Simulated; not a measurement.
# PO6H6, r2SCAN: a self-consistent calculation at fixed positions

Program: an electronic-structure code (development build), plane waves with its own PAW datasets. The system is an isolated atom, molecule or cluster in a periodic box.

## Input

Lengths are in Å, energies in eV and positions fractional. Keys for the starting density, mixing and convergence are left out.

```yaml
crystal:
  lattice:
    - [13.128651, 0.0, 0.0]
    - [0.0, 13.546448, 0.0]
    - [0.0, 0.0, 13.382037]
  atoms:
    - { symbol: P, position: [0.470608952, 0.502477871, 0.529957991] }
    - { symbol: O, position: [0.417328284, 0.561833709, 0.425026315] }
    - { symbol: H, position: [0.434685071, 0.536771291, 0.363948633] }
    - { symbol: O, position: [0.577171866, 0.582842647, 0.522889801] }
    - { symbol: H, position: [0.629027073, 0.561042556, 0.47900078] }
    - { symbol: O, position: [0.531357963, 0.438357855, 0.636051367] }
    - { symbol: H, position: [0.575879169, 0.385696055, 0.616336854] }
    - { symbol: O, position: [0.370972927, 0.416270095, 0.535470539] }
    - { symbol: H, position: [0.374484922, 0.359531429, 0.498220389] }
    - { symbol: O, position: [0.539347492, 0.421215501, 0.446372749] }
    - { symbol: H, position: [0.600979615, 0.442895809, 0.421216982] }
    - { symbol: O, position: [0.408654684, 0.581595949, 0.614283553] }
    - { symbol: H, position: [0.447246676, 0.640468571, 0.629270338] }
kpoints:
  mp_grid: { grid: [1, 1, 1], shift: [0.0, 0.0, 0.0] }
magnetization:
  spin_polarized: false
scf:
  occupations: { method: cold, width: 0.0301 }
  lower_state_search: "off"
hamiltonian:
  pseudopotentials: { kind: paw }
  xc: r2scan
total_charge: -1
basis:
  ecutwfc: 500
```

## Result

- Free energy: -4267.4783 eV per cell, -328.2676 eV per atom (its zero depends on the PAW datasets)
- Energy extrapolated to zero smearing: -4267.4783 eV per cell
- Valence electrons: 48
- k-points at the start of the run: 1
- Spin: not polarised

Electrons near each atom are the smooth valence density's integral over a sphere (radii in Å: P 1.39, O 0.95, H 0.66). The spheres may overlap, only waves up to 11 Å⁻¹ are summed, and the values aren't ionic charges.

| Atom | Electrons |
|---|---|
| P 1 | 7.11 |
| O 2 | 5.97 |
| H 3 | 1.21 |
| O 4 | 5.94 |
| H 5 | 1.12 |
| O 6 | 5.88 |
| H 7 | 1.08 |
| O 8 | 5.97 |
| H 9 | 1.19 |
| O 10 | 5.95 |
| H 11 | 1.18 |
| O 12 | 5.90 |
| H 13 | 1.05 |

Long-wave Fourier components of the smooth valence density, as its integral over the cell times exp(-iG·r), in electrons:

| h k l | d, Å | Re | Im |
|---|---|---|---|
| 0 1 0 | 13.546 | -41.8 | -0.19 |
| 0 0 1 | 13.382 | -40.9 | 7.11 |
| 1 0 0 | 13.129 | -41.0 | -5.92 |
| 0 1 1 | 9.520 | 35.7 | -5.77 |
| 0 1 -1 | 9.520 | 35.5 | 6.21 |
| 1 1 0 | 9.428 | 36.2 | 5.17 |
| 1 -1 0 | 9.428 | 35.5 | 4.92 |
| 1 0 1 | 9.372 | 35.9 | -1.13 |
| 1 0 -1 | 9.372 | 33.7 | 11.1 |
| 1 1 1 | 7.707 | -30.8 | 0.97 |
| 1 1 -1 | 7.707 | -29.0 | -9.56 |
| 1 -1 1 | 7.707 | -31.5 | 0.87 |
| 1 -1 -1 | 7.707 | -30.1 | -9.29 |
| 0 2 0 | 6.773 | 25.9 | 0.23 |

This state isn't known to be the ground state.
